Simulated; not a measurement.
# S2Cu, a composed functional: a self-consistent calculation at fixed positions

Program: an electronic-structure code (development build), plane waves with its own PAW datasets. The cell is a known structure type with other elements put in, at an estimated volume. It was generated, and needn't be a real material.

## Input

Lengths are in Å, energies in eV and positions fractional. Keys for the starting density, mixing and convergence are left out.

```yaml
crystal:
  lattice:
    - [1.66993884, 2.89241567, 0.0]
    - [-1.66993884, 2.89241567, 0.0]
    - [0.0, 0.0, 4.98753818]
  atoms:
    - { symbol: S, position: [0.6667, 0.6666, 0.2729] }
    - { symbol: S, position: [0.3333, 0.3334, 0.7271] }
    - { symbol: Cu, position: [0.0, 0.0, 0.0] }
kpoints:
  mp_grid: { grid: [6, 6, 4], shift: [0.0, 0.0, 0.0] }
magnetization:
  spin_polarized: false
scf:
  occupations: { method: gaussian, width: 0.052 }
  lower_state_search: "off"
hamiltonian:
  pseudopotentials: { kind: paw }
  xc: { exchange: rpw86, correlation: pbe }
basis:
  ecutwfc: 420
```

## Result

- Free energy: -8485.3567 eV per cell, -2828.4522 eV per atom (its zero depends on the PAW datasets)
- Energy extrapolated to zero smearing: -8485.3549 eV per cell
- Valence electrons: 31
- k-points at the start of the run: 47
- Spin: not polarised

Electrons near each atom are the smooth valence density's integral over a sphere (radii in Å: S 1.32, Cu 1.40). The spheres may overlap, only waves up to 11 Å⁻¹ are summed, and the values aren't ionic charges.

| Atom | Electrons |
|---|---|
| S 1 | 5.20 |
| S 2 | 5.20 |
| Cu 3 | 18.91 |

Long-wave Fourier components of the smooth valence density, as the integral over the cell of the density times exp(-iG·r), in electrons:

| h k l | d, Å | Re | Im |
|---|---|---|---|
| 0 0 1 | 4.987 | 15.7 | 0.00 |
| 0 1 0 | 2.892 | 11.8 | 0.00 |
| 1 0 0 | 2.892 | 11.8 | 0.00 |
| 1 1 0 | 2.892 | 11.8 | 0.00 |
| 0 1 1 | 2.502 | 16.5 | 0.00 |
| 0 1 -1 | 2.502 | 10.4 | 0.00 |
| 1 0 1 | 2.502 | 16.5 | 0.00 |
| 1 0 -1 | 2.502 | 10.4 | 0.00 |
| 1 1 1 | 2.502 | 10.4 | 0.00 |
| 1 1 -1 | 2.502 | 16.5 | 0.00 |
| 0 0 2 | 2.494 | 9.76 | 0.00 |
| 0 1 2 | 1.889 | 11.1 | 0.00 |
| 0 1 -2 | 1.889 | 11.7 | 0.00 |
| 1 0 2 | 1.889 | 11.1 | 0.00 |

This state isn't known to be the ground state.
